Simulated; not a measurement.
# Pd4N8H16, LDA: a self-consistent calculation at fixed positions

Program: an electronic-structure code (development build), plane waves with its own PAW datasets. The cell is a crystal's, with a point defect. It was generated, and needn't be a real material.

## Input

Lengths are in Å, energies in eV and positions fractional. Keys for the starting density, mixing and convergence are left out.

```yaml
crystal:
  lattice:
    - [-2.621383, 7.395052, 5.011441]
    - [5.005028, -0.025641, -0.080348]
    - [2.5701, 2.496234, -5.083855]
  atoms:
    - { symbol: Pd, position: [0.012568, 0.014259, 0.009146] }
    - { symbol: Pd, position: [0.493394, 0.99693, 0.507226] }
    - { symbol: Pd, position: [0.373638, 0.249164, 0.868288] }
    - { symbol: Pd, position: [0.876081, 0.241984, 0.385036] }
    - { symbol: "N", position: [0.121294, 0.230575, 0.641996] }
    - { symbol: "N", position: [0.614907, 0.230249, 0.148078] }
    - { symbol: "N", position: [0.494103, 0.475541, 0.527542] }
    - { symbol: "N", position: [0.99063, 0.492429, 0.022221] }
    - { symbol: "N", position: [0.253665, 0.011111, 0.243583] }
    - { symbol: "N", position: [0.75875, 0.014846, 0.732073] }
    - { symbol: H, position: [0.386889, 0.758994, 0.859811] }
    - { symbol: "N", position: [0.879718, 0.776886, 0.374319] }
    - { symbol: H, position: [0.425879, 0.703291, 0.033128] }
    - { symbol: H, position: [0.925205, 0.690539, 0.543001] }
    - { symbol: H, position: [0.220397, 0.77931, 0.33165] }
    - { symbol: H, position: [0.719665, 0.788912, 0.837142] }
    - { symbol: H, position: [0.264866, 0.687705, 0.885774] }
    - { symbol: H, position: [0.76912, 0.69668, 0.358182] }
    - { symbol: H, position: [0.23039, 0.126878, 0.312683] }
    - { symbol: H, position: [0.732783, 0.119316, 0.810748] }
    - { symbol: H, position: [0.442709, 0.546941, 0.355683] }
    - { symbol: H, position: [0.946177, 0.553312, 0.841353] }
    - { symbol: H, position: [0.153475, 0.135501, 0.547052] }
    - { symbol: H, position: [0.646777, 0.130214, 0.059036] }
    - { symbol: "N", position: [0.110658, 0.540439, 0.025547] }
    - { symbol: H, position: [0.613975, 0.559554, 0.495617] }
    - { symbol: H, position: [0.146304, 0.464245, 0.537498] }
    - { symbol: H, position: [0.655206, 0.455084, 0.051922] }
kpoints:
  mp_grid: { grid: [2, 4, 3], shift: [0.5, 0.5, 0.5] }
magnetization:
  spin_polarized: false
scf:
  occupations: { method: fermi_dirac }
  lower_state_search: "off"
hamiltonian:
  pseudopotentials: { kind: paw }
  xc: lda
total_charge: 1
basis:
  ecutwfc: 420
```

## Result

- Free energy: -30612.6892 eV per cell, -1093.3103 eV per atom (its zero depends on the PAW datasets)
- Energy extrapolated to zero smearing: -30612.5651 eV per cell
- Valence electrons: 127
- k-points at the start of the run: 12
- Spin: not polarised

Electrons near each atom are the smooth valence density's integral over a sphere (radii in Å: Pd 1.40, N 1.02, H 0.66). The spheres may overlap, only waves up to 11 Å⁻¹ are summed, and the values aren't ionic charges.

| Atom | Electrons |
|---|---|
| Pd 1 | 16.94 |
| Pd 2 | 16.86 |
| Pd 3 | 16.87 |
| Pd 4 | 16.90 |
| N 5 | 5.03 |
| N 6 | 5.05 |
| N 7 | 4.99 |
| N 8 | 6.02 |
| N 9 | 5.14 |
| N 10 | 5.11 |
| H 11 | 0.63 |
| N 12 | 5.13 |
| H 13 | 0.56 |
| H 14 | 1.01 |
| H 15 | 0.92 |
| H 16 | 0.91 |
| H 17 | 0.47 |
| H 18 | 1.01 |
| H 19 | 1.09 |
| H 20 | 1.07 |
| H 21 | 0.95 |
| H 22 | 0.88 |
| H 23 | 0.92 |
| H 24 | 0.94 |
| N 25 | 5.77 |
| H 26 | 0.80 |
| H 27 | 0.89 |
| H 28 | 0.94 |

Long-wave Fourier components of the smooth valence density, as its integral over the cell times exp(-iG·r), in electrons:

| h k l | d, Å | Re | Im |
|---|---|---|---|
| 1 0 0 | 8.822 | 5.82 | -2.05 |
| 0 0 1 | 5.584 | -0.83 | -2.47 |
| 1 0 -1 | 5.023 | 6.43 | -1.76 |
| 1 -1 -1 | 4.537 | 23.1 | -28.4 |
| 1 0 1 | 4.463 | 28.5 | -29.0 |
| 0 1 0 | 4.422 | 25.8 | -31.7 |
| 2 0 0 | 4.411 | 27.3 | 20.1 |
| 0 1 1 | 4.373 | -0.75 | -2.03 |
| 1 -1 0 | 4.356 | 0.71 | -0.61 |
| 2 -1 -1 | 3.764 | -3.66 | 3.33 |
| 2 0 -1 | 3.704 | 0.11 | -8.67 |
| 1 1 0 | 3.645 | -3.31 | 3.03 |
| 2 -1 0 | 3.536 | -4.01 | 3.50 |
| 1 1 1 | 3.498 | -4.43 | -0.36 |

This state isn't known to be the ground state.
